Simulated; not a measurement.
# Lu3Re2NiAl3, r2SCANh: a self-consistent calculation at fixed positions

Program: an electronic-structure code (development build), plane waves with its own PAW datasets. The cell is a known structure type with other elements put in, at an estimated volume. It was generated, and needn't be a real material.

## Input

Lengths are in Å, energies in eV and positions fractional. Keys for the starting density, mixing and convergence are left out.

```yaml
crystal:
  lattice:
    - [6.73775, 0.0, 0.0]
    - [-3.368875, 5.835063, 0.0]
    - [0.0, 0.0, 4.088383]
  atoms:
    - { symbol: Lu, position: [0.0, 0.40859, 0.5] }
    - { symbol: Lu, position: [0.40859, 0.0, 0.5] }
    - { symbol: Lu, position: [0.59141, 0.59141, 0.5] }
    - { symbol: Re, position: [0.6667, 0.3333, 0.0] }
    - { symbol: Re, position: [0.3333, 0.6667, 0.0] }
    - { symbol: Ni, position: [0.0, 0.0, 0.5] }
    - { symbol: Al, position: [0.7666, 0.0, 0.0] }
    - { symbol: Al, position: [0.2334, 0.2334, 0.0] }
    - { symbol: Al, position: [0.0, 0.7666, 0.0] }
kpoints:
  mp_grid: { grid: [2, 2, 3], shift: [0, 0, 0] }
magnetization:
  spin_polarized: false
scf:
  occupations: { method: cold, width: 0.1539 }
hamiltonian:
  pseudopotentials: { kind: paw }
  xc: r2scanh
basis:
  ecutwfc: 500
```

## Result

The hybrid ran on the mesh above. Its free energy and density were then corrected to a 3×3×5 mesh, by adding the change that an r2SCAN run showed between the two meshes.

- Free energy: -73451.4693 eV per cell, -8161.2744 eV per atom (its zero depends on the PAW datasets)
- Valence electrons: 132
- k-points at the start of the run: 6
- Spin: not polarised

Electrons near each atom are the smooth valence density's integral over a sphere (radii in Å: Lu 1.40, Re 1.40, Ni 1.38, Al 1.40). The spheres may overlap, only waves up to 11 Å⁻¹ are summed, and the values aren't ionic charges.

| Atom | Electrons |
|---|---|
| Lu 1 | 23.04 |
| Lu 2 | 23.04 |
| Lu 3 | 23.04 |
| Re 4 | 13.81 |
| Re 5 | 13.81 |
| Ni 6 | 17.92 |
| Al 7 | 2.36 |
| Al 8 | 2.35 |
| Al 9 | 2.36 |

Long-wave Fourier components of the smooth valence density, as its integral over the cell times exp(-iG·r), in electrons:

| h k l | d, Å | Re | Im |
|---|---|---|---|
| 0 1 0 | 5.835 | -8.79 | 0.00 |
| 1 0 0 | 5.835 | -8.79 | 0.00 |
| 1 -1 0 | 5.835 | -8.80 | 0.00 |
| 0 0 1 | 4.088 | -49.9 | 0.00 |
| 1 1 0 | 3.369 | 9.20 | -35.3 |
| 1 -2 0 | 3.369 | 9.21 | -35.3 |
| 2 -1 0 | 3.369 | 9.21 | 35.3 |
| 0 1 1 | 3.348 | -10.3 | 0.00 |
| 0 1 -1 | 3.348 | -10.3 | 0.00 |
| 1 0 1 | 3.348 | -10.3 | 0.00 |
| 1 0 -1 | 3.348 | -10.3 | 0.00 |
| 1 -1 1 | 3.348 | -10.3 | 0.00 |
| 1 -1 -1 | 3.348 | -10.3 | 0.00 |
| 0 2 0 | 2.917 | 35.8 | 0.00 |

This state isn't known to be the ground state.
